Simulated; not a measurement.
# PtRb, r2SCAN: a self-consistent calculation at fixed positions

Program: an electronic-structure code (development build), plane waves with its own PAW datasets. The system is an isolated atom, molecule or cluster in a periodic box.

## Input

Lengths are in Å, energies in eV and positions fractional. Keys for the starting density, mixing and convergence are left out.

```yaml
crystal:
  lattice:
    - [9.558475, 0.0, 0.0]
    - [0.0, 14.543382, 0.0]
    - [0.0, 0.0, 10.268481]
  atoms:
    - { symbol: Pt, position: [0.06411, 0.960441, 0.484037] }
    - { symbol: Rb, position: [0.131677, 0.243189, 0.427298] }
kpoints:
  mp_grid: { grid: [1, 1, 1], shift: [0.0, 0.0, 0.0] }
magnetization:
  spin_polarized: false
scf:
  occupations: { method: gaussian, width: 0.02 }
  lower_state_search: "off"
hamiltonian:
  pseudopotentials: { kind: paw }
  xc: r2scan
basis:
  ecutwfc: 500
```

## Result

- Free energy: -15809.5600 eV per cell, -7904.7800 eV per atom (its zero depends on the PAW datasets)
- Energy extrapolated to zero smearing: -15809.5510 eV per cell
- Valence electrons: 27
- k-points at the start of the run: 1
- Spin: not polarised

Electrons near each atom are the smooth valence density's integral over a sphere (radii in Å: Pt 1.40, Rb 1.40). The spheres may overlap, only waves up to 11 Å⁻¹ are summed, and the values aren't ionic charges.

| Atom | Electrons |
|---|---|
| Pt 1 | 16.58 |
| Rb 2 | 7.42 |

Long-wave Fourier components of the smooth valence density, as its integral over the cell times exp(-iG·r), in electrons:

| h k l | d, Å | Re | Im |
|---|---|---|---|
| 0 1 0 | 14.543 | 18.1 | -3.59 |
| 0 0 1 | 10.268 | -24.6 | -5.20 |
| 1 0 0 | 9.559 | 21.4 | -12.5 |
| 0 1 1 | 8.388 | -19.9 | 0.76 |
| 0 1 -1 | 8.388 | -14.1 | 4.45 |
| 1 1 0 | 7.988 | 11.7 | -8.03 |
| 1 -1 0 | 7.988 | 19.3 | -5.53 |
| 0 2 0 | 7.272 | 7.63 | 7.12 |
| 1 0 1 | 6.996 | -22.6 | 7.58 |
| 1 0 -1 | 6.996 | -16.6 | 15.0 |
| 1 1 1 | 6.305 | -14.0 | 7.60 |
| 1 1 -1 | 6.305 | -9.06 | 6.49 |
| 1 -1 1 | 6.305 | -16.7 | 2.01 |
| 1 -1 -1 | 6.305 | -18.7 | 9.35 |

This state isn't known to be the ground state.
